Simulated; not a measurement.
# Cl6K2Ti, PBE: a self-consistent calculation at fixed positions

Program: an electronic-structure code (development build), plane waves with its own PAW datasets. The cell is a slab in vacuum. It was generated, and needn't be a real material.

## Input

Lengths are in Å, energies in eV and positions fractional. Keys for the starting density, mixing and convergence are left out.

```yaml
crystal:
  lattice:
    - [6.897426, 0.0, 0.0]
    - [3.537954, -5.978689, 0.0]
    - [0.0, 0.0, 15.037721]
  atoms:
    - { symbol: Cl, position: [0.306117, 0.320595, 0.092412] }
    - { symbol: Cl, position: [0.485811, 0.973546, 0.276061] }
    - { symbol: Cl, position: [0.029038, 0.95677, 0.283837] }
    - { symbol: Cl, position: [0.856747, 0.312016, 0.103408] }
    - { symbol: Cl, position: [0.023181, 0.436476, 0.279505] }
    - { symbol: Cl, position: [0.31737, 0.833478, 0.098929] }
    - { symbol: K, position: [0.507136, 0.44518, 0.282816] }
    - { symbol: K, position: [0.8381, 0.819199, 0.093644] }
    - { symbol: Ti, position: [0.172214, 0.148308, 0.185237] }
kpoints:
  mp_grid: { grid: [3, 3, 1], shift: [0.0, 0.5, 0.0] }
magnetization:
  spin_polarized: false
scf:
  occupations: { method: fermi_dirac }
  lower_state_search: "off"
hamiltonian:
  pseudopotentials: { kind: paw }
  xc: pbe
basis:
  ecutwfc: 420
```

## Result

- Free energy: -12067.7545 eV per cell, -1340.8616 eV per atom (its zero depends on the PAW datasets)
- Energy extrapolated to zero smearing: -12067.7545 eV per cell
- Valence electrons: 72
- k-points at the start of the run: 5
- Spin: not polarised

Electrons near each atom are the smooth valence density's integral over a sphere (radii in Å: Cl 1.28, K 1.40, Ti 1.40). The spheres may overlap, only waves up to 11 Å⁻¹ are summed, and the values aren't ionic charges.

| Atom | Electrons |
|---|---|
| Cl 1 | 6.24 |
| Cl 2 | 6.24 |
| Cl 3 | 6.20 |
| Cl 4 | 6.27 |
| Cl 5 | 6.27 |
| Cl 6 | 6.25 |
| K 7 | 7.78 |
| K 8 | 7.78 |
| Ti 9 | 11.27 |

Long-wave Fourier components of the smooth valence density, as its integral over the cell times exp(-iG·r), in electrons:

| h k l | d, Å | Re | Im |
|---|---|---|---|
| 0 0 1 | 15.038 | 22.9 | -56.1 |
| 0 0 2 | 7.519 | -23.1 | -22.9 |
| 1 1 0 | 6.013 | -4.70 | -9.16 |
| 0 1 0 | 5.979 | 6.64 | -9.43 |
| 1 0 0 | 5.936 | 6.35 | -11.3 |
| 1 1 1 | 5.583 | -12.6 | 0.27 |
| 1 1 -1 | 5.583 | 4.72 | -6.33 |
| 0 1 1 | 5.556 | -5.41 | -7.38 |
| 0 1 -1 | 5.556 | 12.5 | 3.50 |
| 1 0 1 | 5.521 | -5.70 | -7.88 |
| 1 0 -1 | 5.521 | 14.2 | 1.34 |
| 0 0 3 | 5.013 | -2.07 | 0.31 |
| 1 1 2 | 4.696 | -5.56 | 12.4 |
| 1 1 -2 | 4.696 | 6.50 | 1.46 |

This state isn't known to be the ground state.
